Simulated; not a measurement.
# N5Ce4B2Sm3Pd3Hg3, PBE: a self-consistent calculation at fixed positions

Program: an electronic-structure code (development build), plane waves with its own PAW datasets. The cell is a stack of two films. It was generated, and needn't be a real material.

## Input

Lengths are in Å, energies in eV and positions fractional. Keys for the starting density, mixing and convergence are left out.

```yaml
crystal:
  lattice:
    - [3.619061, -0.021125, 0.003382]
    - [0.914443, -7.026065, -0.018191]
    - [0.012666, 0.035995, 13.548959]
  atoms:
    - { symbol: "N", position: [0.021988, 0.326167, 0.031769] }
    - { symbol: "N", position: [0.119268, 0.082581, 0.295601] }
    - { symbol: Ce, position: [0.352564, 0.589872, 0.074578] }
    - { symbol: Ce, position: [0.794954, 0.795651, 0.26601] }
    - { symbol: "N", position: [0.316217, 0.675162, 0.372303] }
    - { symbol: Ce, position: [0.491179, 0.345747, 0.29017] }
    - { symbol: Ce, position: [0.624087, 0.060916, 0.033477] }
    - { symbol: B, position: [0.015078, 0.318952, 0.129177] }
    - { symbol: B, position: [0.117306, 0.089619, 0.19627] }
    - { symbol: "N", position: [0.203883, 0.893611, 0.142394] }
    - { symbol: "N", position: [0.932585, 0.495247, 0.192742] }
    - { symbol: Sm, position: [0.393742, 0.051077, 0.5096] }
    - { symbol: Sm, position: [0.375193, 0.464592, 0.717435] }
    - { symbol: Sm, position: [0.389325, 0.958325, 0.816192] }
    - { symbol: Pd, position: [0.398023, 0.653248, 0.512372] }
    - { symbol: Pd, position: [0.875869, 0.671328, 0.85512] }
    - { symbol: Pd, position: [0.904188, 0.155613, 0.675197] }
    - { symbol: Hg, position: [0.904547, 0.398263, 0.504863] }
    - { symbol: Hg, position: [0.918578, 0.292271, 0.888771] }
    - { symbol: Hg, position: [0.879349, 0.778331, 0.642887] }
kpoints:
  mp_grid: { grid: [5, 3, 2], shift: [0.0, 0.0, 0.5] }
magnetization:
  spin_polarized: false
scf:
  occupations: { method: fermi_dirac }
  lower_state_search: "off"
hamiltonian:
  pseudopotentials: { kind: paw }
  xc: pbe
basis:
  ecutwfc: 420
```

## Result

- Free energy: -115625.0805 eV per cell, -5781.2540 eV per atom (its zero depends on the PAW datasets)
- Energy extrapolated to zero smearing: -115623.6567 eV per cell
- Valence electrons: 241
- k-points at the start of the run: 15
- Spin: not polarised

Electrons near each atom are the smooth valence density's integral over a sphere (radii in Å: N 1.02, Ce 1.40, B 1.15, Sm 1.40, Pd 1.40, Hg 1.40). The spheres may overlap, only waves up to 11 Å⁻¹ are summed, and the values aren't ionic charges.

| Atom | Electrons |
|---|---|
| N 1 | 5.31 |
| N 2 | 5.10 |
| Ce 3 | 9.52 |
| Ce 4 | 9.48 |
| N 5 | 4.78 |
| Ce 6 | 9.45 |
| Ce 7 | 9.48 |
| B 8 | 4.43 |
| B 9 | 4.19 |
| N 10 | 5.00 |
| N 11 | 5.10 |
| Sm 12 | 13.80 |
| Sm 13 | 13.84 |
| Sm 14 | 13.93 |
| Pd 15 | 17.79 |
| Pd 16 | 17.40 |
| Pd 17 | 17.44 |
| Hg 18 | 18.88 |
| Hg 19 | 18.99 |
| Hg 20 | 18.87 |

Long-wave Fourier components of the smooth valence density, as its integral over the cell times exp(-iG·r), in electrons:

| h k l | d, Å | Re | Im |
|---|---|---|---|
| 0 0 1 | 13.549 | -18.7 | 37.1 |
| 0 1 0 | 7.021 | -13.2 | -0.24 |
| 0 0 2 | 6.774 | 1.30 | -9.31 |
| 0 1 -1 | 6.247 | 6.20 | -12.7 |
| 0 1 1 | 6.220 | 5.20 | -7.18 |
| 0 1 -2 | 4.888 | -16.5 | -0.74 |
| 0 1 2 | 4.862 | -5.81 | -12.5 |
| 0 0 3 | 4.516 | -25.1 | 16.3 |
| 0 1 -3 | 3.808 | 14.0 | -11.2 |
| 0 1 3 | 3.789 | 12.7 | -7.86 |
| 1 0 0 | 3.586 | 22.1 | 8.30 |
| 0 2 0 | 3.510 | -11.0 | -6.85 |
| 1 0 1 | 3.469 | -5.81 | 21.4 |
| 1 0 -1 | 3.465 | 26.4 | -9.14 |

This state isn't known to be the ground state.
